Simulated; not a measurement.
# PtRb2Cl6, r2SCAN: a self-consistent calculation at fixed positions

Program: an electronic-structure code (development build), plane waves with its own PAW datasets. The cell is strained, with displaced atoms. It was generated, and needn't be a real material.

## Input

Lengths are in Å, energies in eV and positions fractional. Keys for the starting density, mixing and convergence are left out.

```yaml
crystal:
  lattice:
    - [0.038706, 5.053882, 5.0251]
    - [5.054262, 0.001651, 5.062154]
    - [5.113629, 5.150303, -0.057715]
  atoms:
    - { symbol: Pt, position: [0.009293, 0.994191, 0.994847] }
    - { symbol: Rb, position: [0.25224, 0.240263, 0.267837] }
    - { symbol: Rb, position: [0.760866, 0.735603, 0.742722] }
    - { symbol: Cl, position: [0.75991, 0.237505, 0.234419] }
    - { symbol: Cl, position: [0.230716, 0.756774, 0.245721] }
    - { symbol: Cl, position: [0.236998, 0.777272, 0.760668] }
    - { symbol: Cl, position: [0.77879, 0.267516, 0.733742] }
    - { symbol: Cl, position: [0.222512, 0.228784, 0.752072] }
    - { symbol: Cl, position: [0.758791, 0.799272, 0.23273] }
kpoints:
  mp_grid: { grid: [3, 3, 3], shift: [0.5, 0.5, 0.5] }
magnetization:
  spin_polarized: false
scf:
  occupations: { method: fermi_dirac }
  lower_state_search: "off"
hamiltonian:
  pseudopotentials: { kind: paw }
  xc: r2scan
basis:
  ecutwfc: 500
```

## Result

- Free energy: -25606.7390 eV per cell, -2845.1932 eV per atom (its zero depends on the PAW datasets)
- Energy extrapolated to zero smearing: -25606.7389 eV per cell
- Valence electrons: 78
- k-points at the start of the run: 14
- Spin: not polarised

Electrons near each atom are the smooth valence density's integral over a sphere (radii in Å: Pt 1.40, Rb 1.40, Cl 1.28). The spheres may overlap, only waves up to 11 Å⁻¹ are summed, and the values aren't ionic charges.

| Atom | Electrons |
|---|---|
| Pt 1 | 17.05 |
| Rb 2 | 7.44 |
| Rb 3 | 7.44 |
| Cl 4 | 6.18 |
| Cl 5 | 6.17 |
| Cl 6 | 6.26 |
| Cl 7 | 6.15 |
| Cl 8 | 6.28 |
| Cl 9 | 6.29 |

Long-wave Fourier components of the smooth valence density, as its integral over the cell times exp(-iG·r), in electrons:

| h k l | d, Å | Re | Im |
|---|---|---|---|
| 0 0 1 | 5.947 | 15.6 | 0.55 |
| 1 1 1 | 5.858 | 22.8 | 0.10 |
| 0 1 0 | 5.855 | 18.8 | 0.21 |
| 1 0 0 | 5.799 | 19.6 | -0.82 |
| 1 0 1 | 5.100 | 12.7 | 1.65 |
| 1 1 0 | 5.072 | 12.9 | -2.02 |
| 0 1 1 | 5.064 | 12.7 | 0.23 |
| 0 1 -1 | 3.630 | 14.1 | 3.03 |
| 1 1 2 | 3.628 | 13.7 | 0.62 |
| 1 0 -1 | 3.590 | 13.5 | -2.04 |
| 1 2 1 | 3.577 | 14.7 | 1.47 |
| 2 1 1 | 3.563 | 14.6 | -1.12 |
| 1 -1 0 | 3.559 | 13.5 | -2.00 |
| 1 0 2 | 3.105 | 12.4 | -0.05 |

This state isn't known to be the ground state.
